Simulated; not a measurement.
# TePd4Sb2, a composed functional: a self-consistent calculation at fixed positions

Program: an electronic-structure code (development build), plane waves with its own PAW datasets. The cell is a known structure type with other elements put in, at an estimated volume. It was generated, and needn't be a real material.

## Input

Lengths are in Å, energies in eV and positions fractional. Keys for the starting density, mixing and convergence are left out.

```yaml
crystal:
  lattice:
    - [4.57567, 0.0, 0.0]
    - [-2.287835, 3.962649, 0.0]
    - [0.0, -2.641763, 8.053079]
  atoms:
    - { symbol: Te, position: [0.0, 0.0, 0.0] }
    - { symbol: Pd, position: [0.14193, 0.28386, 0.42579] }
    - { symbol: Pd, position: [0.85807, 0.71614, 0.57421] }
    - { symbol: Pd, position: [0.43502, 0.87004, 0.30506] }
    - { symbol: Pd, position: [0.56498, 0.12996, 0.69494] }
    - { symbol: Sb, position: [0.25457, 0.50914, 0.76371] }
    - { symbol: Sb, position: [0.74543, 0.49086, 0.23629] }
kpoints:
  mp_grid: { grid: [3, 3, 1], shift: [0, 0, 0] }
magnetization:
  spin_polarized: false
scf:
  occupations: { method: fermi_dirac }
hamiltonian:
  pseudopotentials: { kind: paw }
  xc: { exchange: pbe, correlation: pbe, exx: { coeff: 0.45, omega: 0.2 } }
basis:
  ecutwfc: 420
```

## Result

The hybrid ran on the mesh above. Its free energy and density were then corrected to a 5×5×3 mesh, by adding the change that a PBE run showed between the two meshes.

- Free energy: -47883.6442 eV per cell, -6840.5206 eV per atom (its zero depends on the PAW datasets)
- Valence electrons: 118
- k-points at the start of the run: 4
- Spin: not polarised

Electrons near each atom are the smooth valence density's integral over a sphere (radii in Å: Te 1.40, Pd 1.40, Sb 1.40). The spheres may overlap, only waves up to 11 Å⁻¹ are summed, and the values aren't ionic charges.

| Atom | Electrons |
|---|---|
| Te 1 | 13.88 |
| Pd 2 | 17.32 |
| Pd 3 | 17.32 |
| Pd 4 | 17.37 |
| Pd 5 | 17.37 |
| Sb 6 | 13.00 |
| Sb 7 | 13.00 |

Long-wave Fourier components of the smooth valence density, as its integral over the cell times exp(-iG·r), in electrons:

| h k l | d, Å | Re | Im |
|---|---|---|---|
| 0 0 1 | 8.053 | -24.7 | 0.00 |
| 0 0 2 | 4.027 | -14.5 | 0.00 |
| 1 0 0 | 3.910 | 2.62 | 0.00 |
| 1 -1 0 | 3.910 | 2.62 | 0.00 |
| 0 1 -1 | 3.910 | 2.61 | 0.00 |
| 1 0 -1 | 3.765 | 3.23 | 0.00 |
| 1 -1 1 | 3.765 | 3.23 | 0.00 |
| 0 1 0 | 3.765 | 3.23 | 0.00 |
| 0 1 -2 | 3.313 | 4.45 | 0.00 |
| 1 0 1 | 3.313 | 4.46 | 0.00 |
| 1 -1 -1 | 3.313 | 4.46 | 0.00 |
| 0 1 1 | 3.064 | 11.8 | 0.00 |
| 1 0 -2 | 3.064 | 11.8 | 0.00 |
| 1 -1 2 | 3.064 | 11.8 | 0.00 |

This state isn't known to be the ground state.
